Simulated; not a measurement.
# OI2, a composed functional: a self-consistent calculation at fixed positions

Program: an electronic-structure code (development build), plane waves with its own PAW datasets. The cell is a known structure type with other elements put in, at an estimated volume. It was generated, and needn't be a real material.

## Input

Lengths are in Å, energies in eV and positions fractional. Keys for the starting density, mixing and convergence are left out.

```yaml
crystal:
  lattice:
    - [1.991507, 3.449389, 0.0]
    - [-1.991507, 3.449389, 0.0]
    - [0.0, 0.0, 6.437202]
  atoms:
    - { symbol: O, position: [0.0, 0.0, 0.0] }
    - { symbol: I, position: [0.3333, 0.3334, 0.2492] }
    - { symbol: I, position: [0.6667, 0.6666, 0.7508] }
kpoints:
  mp_grid: { grid: [3, 3, 2], shift: [0, 0, 0] }
magnetization:
  spin_polarized: false
scf:
  occupations: { method: fermi_dirac }
hamiltonian:
  pseudopotentials: { kind: paw }
  xc:
    exchange: pbe
    correlation: pbe
    exx: { coeff: 0.314, omega: 0.221 }
basis:
  ecutwfc: 420
```

## Result

The hybrid ran on the mesh above. Its free energy and density were then corrected to a 5×5×3 mesh, by adding the change that a PBE run showed between the two meshes.

- Free energy: -15597.0153 eV per cell, -5199.0051 eV per atom (its zero depends on the PAW datasets)
- Valence electrons: 40
- k-points at the start of the run: 8
- Spin: not polarised

Electrons near each atom are the smooth valence density's integral over a sphere (radii in Å: O 0.95, I 1.40). The spheres may overlap, only waves up to 11 Å⁻¹ are summed, and the values aren't ionic charges.

| Atom | Electrons |
|---|---|
| O 1 | 5.22 |
| I 2 | 14.78 |
| I 3 | 14.78 |

Long-wave Fourier components of the smooth valence density, as its integral over the cell times exp(-iG·r), in electrons:

| h k l | d, Å | Re | Im |
|---|---|---|---|
| 0 0 1 | 6.437 | 5.76 | 0.00 |
| 0 1 0 | 3.449 | -6.42 | 0.00 |
| 1 0 0 | 3.449 | -6.41 | 0.00 |
| 1 1 0 | 3.449 | -6.41 | 0.00 |
| 0 0 2 | 3.219 | -16.7 | 0.00 |
| 0 1 1 | 3.040 | -13.1 | 0.00 |
| 0 1 -1 | 3.040 | 21.8 | 0.00 |
| 1 0 1 | 3.040 | -13.1 | 0.00 |
| 1 0 -1 | 3.040 | 21.9 | 0.00 |
| 1 1 1 | 3.040 | 21.9 | 0.00 |
| 1 1 -1 | 3.040 | -13.1 | 0.00 |
| 0 1 2 | 2.353 | 11.3 | 0.00 |
| 0 1 -2 | 2.353 | 11.5 | 0.00 |
| 1 0 2 | 2.353 | 11.2 | 0.00 |

This state isn't known to be the ground state.
